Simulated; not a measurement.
# CuC2N2Se2, HSE06: a self-consistent calculation at fixed positions

Program: an electronic-structure code (development build), plane waves with its own PAW datasets. The cell is a known structure type with other elements put in, at an estimated volume. It was generated, and needn't be a real material.

## Input

Lengths are in Å, energies in eV and positions fractional. Keys for the starting density, mixing and convergence are left out.

```yaml
crystal:
  lattice:
    - [4.064107, 0.0, 0.0]
    - [1.72334, 5.383482, 0.0]
    - [0.54097, 1.146897, 6.168249]
  atoms:
    - { symbol: Cu, position: [0.0, 0.0, 0.0] }
    - { symbol: C, position: [0.22451, 0.51547, 0.78756] }
    - { symbol: C, position: [0.77549, 0.48453, 0.21244] }
    - { symbol: "N", position: [0.84415, 0.28463, 0.15861] }
    - { symbol: "N", position: [0.15585, 0.71537, 0.84139] }
    - { symbol: Se, position: [0.32667, 0.22294, 0.71543] }
    - { symbol: Se, position: [0.67333, 0.77706, 0.28457] }
kpoints:
  mp_grid: { grid: [3, 2, 2], shift: [0, 0, 0] }
magnetization:
  spin_polarized: false
scf:
  occupations: { method: fermi_dirac }
hamiltonian:
  pseudopotentials: { kind: paw }
  xc: hse06
basis:
  ecutwfc: 420
```

## Result

The hybrid ran on the mesh above. Its free energy and density were then corrected to a 5×4×3 mesh, by adding the change that a PBE run showed between the two meshes.

- Free energy: -18831.4393 eV per cell, -2690.2056 eV per atom (its zero depends on the PAW datasets)
- Valence electrons: 69
- k-points at the start of the run: 8
- Spin: not polarised

Electrons near each atom are the smooth valence density's integral over a sphere (radii in Å: Cu 1.40, C 1.06, N 1.02, Se 1.40). The spheres may overlap, only waves up to 11 Å⁻¹ are summed, and the values aren't ionic charges.

| Atom | Electrons |
|---|---|
| Cu 1 | 18.64 |
| C 2 | 4.76 |
| C 3 | 4.76 |
| N 4 | 5.30 |
| N 5 | 5.30 |
| Se 6 | 15.37 |
| Se 7 | 15.37 |

Long-wave Fourier components of the smooth valence density, as its integral over the cell times exp(-iG·r), in electrons:

| h k l | d, Å | Re | Im |
|---|---|---|---|
| 0 0 1 | 6.168 | 18.0 | 0.00 |
| 0 1 0 | 5.293 | 13.5 | 0.00 |
| 0 1 1 | 4.438 | 31.1 | 0.00 |
| 1 0 0 | 3.869 | 9.78 | 0.00 |
| 0 1 -1 | 3.697 | -3.93 | 0.00 |
| 1 1 0 | 3.683 | -2.43 | 0.00 |
| 1 1 1 | 3.399 | 6.42 | 0.00 |
| 1 0 1 | 3.318 | 49.2 | 0.00 |
| 1 0 -1 | 3.239 | -9.68 | 0.00 |
| 0 0 2 | 3.084 | -12.2 | 0.00 |
| 1 1 -1 | 2.969 | 36.0 | 0.00 |
| 0 1 2 | 2.906 | 0.59 | 0.00 |
| 1 -1 0 | 2.760 | 23.5 | 0.00 |
| 0 2 0 | 2.646 | -7.07 | 0.00 |

This state isn't known to be the ground state.
